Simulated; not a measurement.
# Tm4Pb2Ti4, PBE +U: a self-consistent calculation at fixed positions

Program: an electronic-structure code (development build), plane waves with its own PAW datasets. The cell is a known structure type with other elements put in, at an estimated volume. It was generated, and needn't be a real material.

## Input

Lengths are in Å, energies in eV and positions fractional. Keys for the starting density, mixing and convergence are left out.

```yaml
crystal:
  lattice:
    - [7.70375301, 0.0, 0.0]
    - [0.0, 7.70375301, 0.0]
    - [0.0, 0.0, 3.59077038]
  atoms:
    - { symbol: Tm, position: [0.1716, 0.6716, 0.5], spin: 2.0 }
    - { symbol: Tm, position: [0.3284, 0.1716, 0.5], spin: -2.0 }
    - { symbol: Tm, position: [0.8284, 0.3284, 0.5], spin: 2.0 }
    - { symbol: Tm, position: [0.6716, 0.8284, 0.5], spin: -2.0 }
    - { symbol: Pb, position: [0.0, 0.0, 0.0] }
    - { symbol: Pb, position: [0.5, 0.5, 0.0] }
    - { symbol: Ti, position: [0.3706, 0.8706, 0.0], spin: 1.0 }
    - { symbol: Ti, position: [0.1294, 0.3706, 0.0], spin: -1.0 }
    - { symbol: Ti, position: [0.6294, 0.1294, 0.0], spin: 1.0 }
    - { symbol: Ti, position: [0.8706, 0.6294, 0.0], spin: -1.0 }
kpoints:
  mp_grid: { grid: [3, 3, 5], shift: [0.5, 0.5, 0.5] }
magnetization:
  spin_polarized: true
scf:
  occupations: { method: fermi_dirac }
hamiltonian:
  pseudopotentials: { kind: paw }
  xc: pbe
  hubbard:
    projectors: all-electron-ortho-atomic
    sites: [{ species: Tm, l: f, u_eff: 7.36 }]
basis:
  ecutwfc: 420
```

## Result

- Free energy: -85451.2393 eV per cell, -8545.1239 eV per atom (its zero depends on the PAW datasets)
- Energy extrapolated to zero smearing: -85451.0156 eV per cell
- Valence electrons: 168
- k-points at the start of the run: 23 (the crystal's symmetry wasn't imposed)
- Spin: collinear
- Total spin moment of the cell: about 1.3 μB

Electrons near each atom are the smooth valence density's integral over a sphere (radii in Å: Tm 1.40, Pb 1.40, Ti 1.40). The spheres may overlap, only waves up to 11 Å⁻¹ are summed, and the values aren't ionic charges. The spin moments are the program's own, from other spheres that don't overlap.

| Atom | Electrons | Spin moment, μB |
|---|---|---|
| Tm 1 | 20.96 | 2.04 |
| Tm 2 | 21.22 | -1.04 |
| Tm 3 | 21.22 | 1.04 |
| Tm 4 | 21.22 | -1.04 |
| Pb 5 | 12.20 | 0.00 |
| Pb 6 | 12.20 | 0.00 |
| Ti 7 | 10.93 | 0.05 |
| Ti 8 | 10.92 | 0.05 |
| Ti 9 | 10.91 | 0.01 |
| Ti 10 | 10.92 | 0.05 |

Long-wave Fourier components of the smooth valence density, as its integral over the cell times exp(-iG·r), in electrons:

| h k l | d, Å | Re | Im |
|---|---|---|---|
| 0 1 0 | 7.704 | 0.03 | -0.06 |
| 1 0 0 | 7.704 | -0.03 | 0.06 |
| 1 1 0 | 5.447 | -14.7 | -0.10 |
| 1 -1 0 | 5.447 | -14.5 | 0.00 |
| 0 2 0 | 3.852 | -22.6 | 0.19 |
| 2 0 0 | 3.852 | -22.6 | 0.19 |
| 0 0 1 | 3.591 | -18.5 | 0.00 |
| 1 2 0 | 3.445 | -26.5 | -0.06 |
| 1 -2 0 | 3.445 | 26.6 | -0.21 |
| 2 1 0 | 3.445 | 26.5 | 0.06 |
| 2 -1 0 | 3.445 | -26.6 | -0.21 |
| 0 1 1 | 3.255 | -0.15 | 0.25 |
| 0 1 -1 | 3.255 | -0.15 | 0.26 |
| 1 0 1 | 3.255 | 0.15 | -0.25 |

A later search on this cell and these settings reached a lower state, so the state above isn't the ground state. An open f shell has many self-consistent states, and a run often ends in a higher one.
